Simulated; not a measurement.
# Au2La2Sb4, r2SCAN: a self-consistent calculation at fixed positions

Program: an electronic-structure code (development build), plane waves with its own PAW datasets. The cell is a known structure type with other elements put in, at an estimated volume. It was generated, and needn't be a real material.

## Input

Lengths are in Å, energies in eV and positions fractional. Keys for the starting density, mixing and convergence are left out.

```yaml
crystal:
  lattice:
    - [4.369981, 0.0, 0.0]
    - [0.0, 4.369981, 0.0]
    - [0.0, 0.0, 10.814174]
  atoms:
    - { symbol: Au, position: [0.75, 0.25, 0.0] }
    - { symbol: Au, position: [0.25, 0.75, 0.0] }
    - { symbol: La, position: [0.25, 0.25, 0.7651] }
    - { symbol: La, position: [0.75, 0.75, 0.2349] }
    - { symbol: Sb, position: [0.25, 0.25, 0.322] }
    - { symbol: Sb, position: [0.75, 0.75, 0.678] }
    - { symbol: Sb, position: [0.75, 0.25, 0.5] }
    - { symbol: Sb, position: [0.25, 0.75, 0.5] }
kpoints:
  mp_grid: { grid: [4, 4, 2], shift: [0.5, 0.5, 0.0] }
magnetization:
  spin_polarized: false
scf:
  occupations: { method: cold, width: 0.2338 }
  lower_state_search: "off"
hamiltonian:
  pseudopotentials: { kind: paw }
  xc: r2scan
basis:
  ecutwfc: 500
```

## Result

- Free energy: -64853.7047 eV per cell, -8106.7131 eV per atom (its zero depends on the PAW datasets)
- Energy extrapolated to zero smearing: -64853.7059 eV per cell
- Valence electrons: 120
- k-points at the start of the run: 6
- Spin: not polarised

Electrons near each atom are the smooth valence density's integral over a sphere (radii in Å: Au 1.40, La 1.40, Sb 1.40). The spheres may overlap, only waves up to 11 Å⁻¹ are summed, and the values aren't ionic charges.

| Atom | Electrons |
|---|---|
| Au 1 | 17.75 |
| Au 2 | 17.75 |
| La 3 | 8.20 |
| La 4 | 8.20 |
| Sb 5 | 13.33 |
| Sb 6 | 13.33 |
| Sb 7 | 13.25 |
| Sb 8 | 13.25 |

Long-wave Fourier components of the smooth valence density, as its integral over the cell times exp(-iG·r), in electrons:

| h k l | d, Å | Re | Im |
|---|---|---|---|
| 0 0 1 | 10.814 | -2.53 | 0.00 |
| 0 0 2 | 5.407 | 26.8 | 0.00 |
| 0 1 1 | 4.052 | -7.87 | 0.00 |
| 0 1 -1 | 4.052 | 7.87 | 0.00 |
| 1 0 1 | 4.052 | -7.87 | 0.00 |
| 1 0 -1 | 4.052 | 7.87 | 0.00 |
| 0 0 3 | 3.605 | 23.9 | 0.00 |
| 0 1 2 | 3.399 | 17.1 | 0.00 |
| 0 1 -2 | 3.399 | -17.1 | 0.00 |
| 1 0 2 | 3.399 | 17.1 | 0.00 |
| 1 0 -2 | 3.399 | -17.1 | 0.00 |
| 1 1 0 | 3.090 | 15.8 | 0.00 |
| 1 -1 0 | 3.090 | -15.8 | 0.00 |
| 1 1 1 | 2.971 | 12.6 | 0.00 |

This state isn't known to be the ground state.
